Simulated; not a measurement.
# Ag2Cd4Ga2Se8, r2SCAN: a self-consistent calculation at fixed positions

Program: an electronic-structure code (development build), plane waves with its own PAW datasets. The cell is a known structure type with other elements put in, at an estimated volume. It was generated, and needn't be a real material.

## Input

Lengths are in Å, energies in eV and positions fractional. Keys for the starting density, mixing and convergence are left out.

```yaml
crystal:
  lattice:
    - [8.443492, 0.0, 0.0]
    - [0.0, 7.198571, 0.0]
    - [0.0, 0.0, 6.847947]
  atoms:
    - { symbol: Ag, position: [0.0, 0.33896, 0.50805] }
    - { symbol: Ag, position: [0.5, 0.66104, 0.00805] }
    - { symbol: Cd, position: [0.25226, 0.82638, 0.51089] }
    - { symbol: Cd, position: [0.24774, 0.17362, 0.01089] }
    - { symbol: Cd, position: [0.74774, 0.82638, 0.51089] }
    - { symbol: Cd, position: [0.75226, 0.17362, 0.01089] }
    - { symbol: Ga, position: [0.5, 0.32571, 0.50781] }
    - { symbol: Ga, position: [0.0, 0.67429, 0.00781] }
    - { symbol: Se, position: [0.26431, 0.1725, 0.3949] }
    - { symbol: Se, position: [0.23569, 0.8275, 0.8949] }
    - { symbol: Se, position: [0.73569, 0.1725, 0.3949] }
    - { symbol: Se, position: [0.76431, 0.8275, 0.8949] }
    - { symbol: Se, position: [0.0, 0.6778, 0.3619] }
    - { symbol: Se, position: [0.5, 0.3222, 0.8619] }
    - { symbol: Se, position: [0.5, 0.6394, 0.3949] }
    - { symbol: Se, position: [0.0, 0.3606, 0.8949] }
kpoints:
  mp_grid: { grid: [2, 3, 3], shift: [0.5, 0.5, 0.5] }
magnetization:
  spin_polarized: false
scf:
  occupations: { method: fermi_dirac, width: 0.0249 }
  lower_state_search: "off"
hamiltonian:
  pseudopotentials: { kind: paw }
  xc: r2scan
basis:
  ecutwfc: 500
```

## Result

- Free energy: -99696.5410 eV per cell, -6231.0338 eV per atom (its zero depends on the PAW datasets)
- Energy extrapolated to zero smearing: -99696.5410 eV per cell
- Valence electrons: 272
- k-points at the start of the run: 4
- Spin: not polarised

Electrons near each atom are the smooth valence density's integral over a sphere (radii in Å: Ag 1.40, Cd 1.40, Ga 1.40, Se 1.40). The spheres may overlap, only waves up to 11 Å⁻¹ are summed, and the values aren't ionic charges.

| Atom | Electrons |
|---|---|
| Ag 1 | 18.09 |
| Ag 2 | 18.09 |
| Cd 3 | 18.79 |
| Cd 4 | 18.79 |
| Cd 5 | 18.79 |
| Cd 6 | 18.79 |
| Ga 7 | 12.17 |
| Ga 8 | 12.17 |
| Se 9 | 15.17 |
| Se 10 | 15.17 |
| Se 11 | 15.17 |
| Se 12 | 15.17 |
| Se 13 | 15.19 |
| Se 14 | 15.19 |
| Se 15 | 15.18 |
| Se 16 | 15.18 |

Long-wave Fourier components of the smooth valence density, as its integral over the cell times exp(-iG·r), in electrons:

| h k l | d, Å | Re | Im |
|---|---|---|---|
| 0 1 0 | 7.199 | 0.15 | 0.00 |
| 1 1 0 | 5.478 | 0.00 | -0.81 |
| 1 -1 0 | 5.478 | 0.00 | 0.81 |
| 1 0 1 | 5.319 | -1.60 | -0.60 |
| 1 0 -1 | 5.319 | -1.60 | 0.60 |
| 0 1 1 | 4.962 | 0.25 | -7.27 |
| 0 1 -1 | 4.962 | -0.25 | -7.27 |
| 1 1 1 | 4.278 | 3.00 | -0.49 |
| 1 1 -1 | 4.278 | 3.00 | 0.49 |
| 1 -1 1 | 4.278 | 3.00 | -0.49 |
| 1 -1 -1 | 4.278 | 3.00 | 0.49 |
| 2 0 0 | 4.222 | -11.8 | 0.00 |
| 2 1 0 | 3.642 | -101 | 0.00 |
| 2 -1 0 | 3.642 | -101 | 0.00 |

This state isn't known to be the ground state.
